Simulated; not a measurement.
# Hg4Ca2, r2SCAN: a self-consistent calculation at fixed positions

Program: an electronic-structure code (development build), plane waves with its own PAW datasets. The cell is a known structure type with other elements put in, at an estimated volume. It was generated, and needn't be a real material.

## Input

Lengths are in Å, energies in eV and positions fractional. Keys for the starting density, mixing and convergence are left out.

```yaml
crystal:
  lattice:
    - [-2.423054, 3.779945, 4.160543]
    - [4.846109, 0.0, 0.0]
    - [2.423054, 3.779945, -4.160543]
  atoms:
    - { symbol: Hg, position: [0.215, 0.16, 0.895] }
    - { symbol: Hg, position: [0.605, 0.16, 0.285] }
    - { symbol: Hg, position: [0.785, 0.84, 0.105] }
    - { symbol: Hg, position: [0.395, 0.84, 0.715] }
    - { symbol: Ca, position: [0.8, 0.55, 0.7] }
    - { symbol: Ca, position: [0.2, 0.45, 0.3] }
kpoints:
  mp_grid: { grid: [3, 4, 3], shift: [0.5, 0.5, 0.5] }
magnetization:
  spin_polarized: false
scf:
  occupations: { method: fermi_dirac, width: 0.0181 }
  lower_state_search: "off"
hamiltonian:
  pseudopotentials: { kind: paw }
  xc: r2scan
basis:
  ecutwfc: 500
```

## Result

- Free energy: -58957.5642 eV per cell, -9826.2607 eV per atom (its zero depends on the PAW datasets)
- Energy extrapolated to zero smearing: -58957.5594 eV per cell
- Valence electrons: 100
- k-points at the start of the run: 12
- Spin: not polarised

Electrons near each atom are the smooth valence density's integral over a sphere (radii in Å: Hg 1.40, Ca 1.40). The spheres may overlap, only waves up to 11 Å⁻¹ are summed, and the values aren't ionic charges.

| Atom | Electrons |
|---|---|
| Hg 1 | 18.70 |
| Hg 2 | 18.70 |
| Hg 3 | 18.70 |
| Hg 4 | 18.70 |
| Ca 5 | 8.33 |
| Ca 6 | 8.33 |

Long-wave Fourier components of the smooth valence density, as the integral over the cell of the density times exp(-iG·r), in electrons:

| h k l | d, Å | Re | Im |
|---|---|---|---|
| 0 0 1 | 5.595 | 14.8 | 0.00 |
| 1 0 0 | 5.595 | -14.8 | 0.00 |
| 1 -1 -1 | 4.188 | 20.0 | 0.00 |
| 0 1 0 | 4.188 | 20.0 | 0.00 |
| 1 0 -1 | 4.160 | -15.1 | 0.00 |
| 1 0 1 | 3.780 | 32.3 | 0.00 |
| 1 -1 -2 | 2.913 | 21.3 | 0.00 |
| 2 -1 -1 | 2.913 | -21.3 | 0.00 |
| 0 1 -1 | 2.913 | 21.2 | 0.00 |
| 1 1 0 | 2.913 | -21.2 | 0.00 |
| 0 1 2 | 2.806 | 29.4 | 0.00 |
| 1 1 1 | 2.806 | 29.4 | 0.00 |
| 2 -1 0 | 2.806 | 29.4 | 0.00 |
| 1 -1 1 | 2.806 | 29.4 | 0.00 |

This state isn't known to be the ground state.
